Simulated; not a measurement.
# Au2F12Ca, PBE: a self-consistent calculation at fixed positions

Program: an electronic-structure code (development build), plane waves with its own PAW datasets. The cell is disordered. It was generated, and needn't be a real material.

## Input

Lengths are in Å, energies in eV and positions fractional. Keys for the starting density, mixing and convergence are left out.

```yaml
crystal:
  lattice:
    - [6.191742, -0.012522, 0.577686]
    - [-0.563257, 5.826776, 0.680121]
    - [-0.20006, -0.867428, 6.22843]
  atoms:
    - { symbol: Au, position: [0.628683, 0.009906, 0.014289] }
    - { symbol: Au, position: [0.231449, 0.66647, 0.682524] }
    - { symbol: F, position: [0.294792, 0.724772, 0.260326] }
    - { symbol: F, position: [0.611169, 0.708131, 0.334335] }
    - { symbol: F, position: [0.972387, 0.772907, 0.06517] }
    - { symbol: F, position: [0.493634, 0.377971, 0.494429] }
    - { symbol: F, position: [0.1431, 0.48847, 0.06377] }
    - { symbol: F, position: [0.23548, 0.219986, 0.831519] }
    - { symbol: F, position: [0.526248, 0.415318, 0.84273] }
    - { symbol: F, position: [0.713619, 0.3967, 0.239152] }
    - { symbol: Ca, position: [0.064942, 0.13708, 0.396788] }
    - { symbol: F, position: [0.843732, 0.469114, 0.93935] }
    - { symbol: F, position: [0.932437, 0.636673, 0.365754] }
    - { symbol: F, position: [0.784985, 0.464914, 0.623276] }
    - { symbol: F, position: [0.521133, 0.987044, 0.510311] }
kpoints:
  mp_grid: { grid: [3, 3, 3], shift: [0.5, 0.0, 0.5] }
magnetization:
  spin_polarized: false
scf:
  occupations: { method: fermi_dirac }
  lower_state_search: "off"
hamiltonian:
  pseudopotentials: { kind: paw }
  xc: pbe
basis:
  ecutwfc: 420
```

## Result

- Free energy: -37783.7451 eV per cell, -2518.9163 eV per atom (its zero depends on the PAW datasets)
- Energy extrapolated to zero smearing: -37783.4358 eV per cell
- Valence electrons: 132
- k-points at the start of the run: 14
- Spin: not polarised

Electrons near each atom are the smooth valence density's integral over a sphere (radii in Å: Au 1.40, F 0.96, Ca 1.40). The spheres may overlap, only waves up to 11 Å⁻¹ are summed, and the values aren't ionic charges.

| Atom | Electrons |
|---|---|
| Au 1 | 17.29 |
| Au 2 | 17.30 |
| F 3 | 6.45 |
| F 4 | 6.39 |
| F 5 | 6.48 |
| F 6 | 6.44 |
| F 7 | 6.44 |
| F 8 | 6.48 |
| F 9 | 6.41 |
| F 10 | 6.43 |
| Ca 11 | 8.04 |
| F 12 | 6.38 |
| F 13 | 6.44 |
| F 14 | 6.42 |
| F 15 | 6.47 |

Long-wave Fourier components of the smooth valence density, as its integral over the cell times exp(-iG·r), in electrons:

| h k l | d, Å | Re | Im |
|---|---|---|---|
| 0 0 1 | 6.280 | 2.87 | -1.63 |
| 1 0 0 | 6.184 | -8.00 | 2.29 |
| 0 1 0 | 5.871 | -20.0 | 10.5 |
| 1 0 1 | 4.543 | 18.6 | 5.19 |
| 1 -1 0 | 4.452 | -22.2 | -4.60 |
| 0 1 -1 | 4.319 | -0.55 | 3.11 |
| 1 0 -1 | 4.282 | -11.4 | 14.6 |
| 0 1 1 | 4.259 | 14.7 | -12.2 |
| 1 1 0 | 4.087 | -1.88 | 9.74 |
| 1 -1 1 | 3.726 | -5.15 | 2.50 |
| 1 -1 -1 | 3.544 | -8.58 | 8.96 |
| 1 1 1 | 3.473 | -20.0 | 21.2 |
| 1 1 -1 | 3.380 | -6.09 | 11.5 |
| 0 0 2 | 3.140 | 8.93 | 4.07 |

This state isn't known to be the ground state.
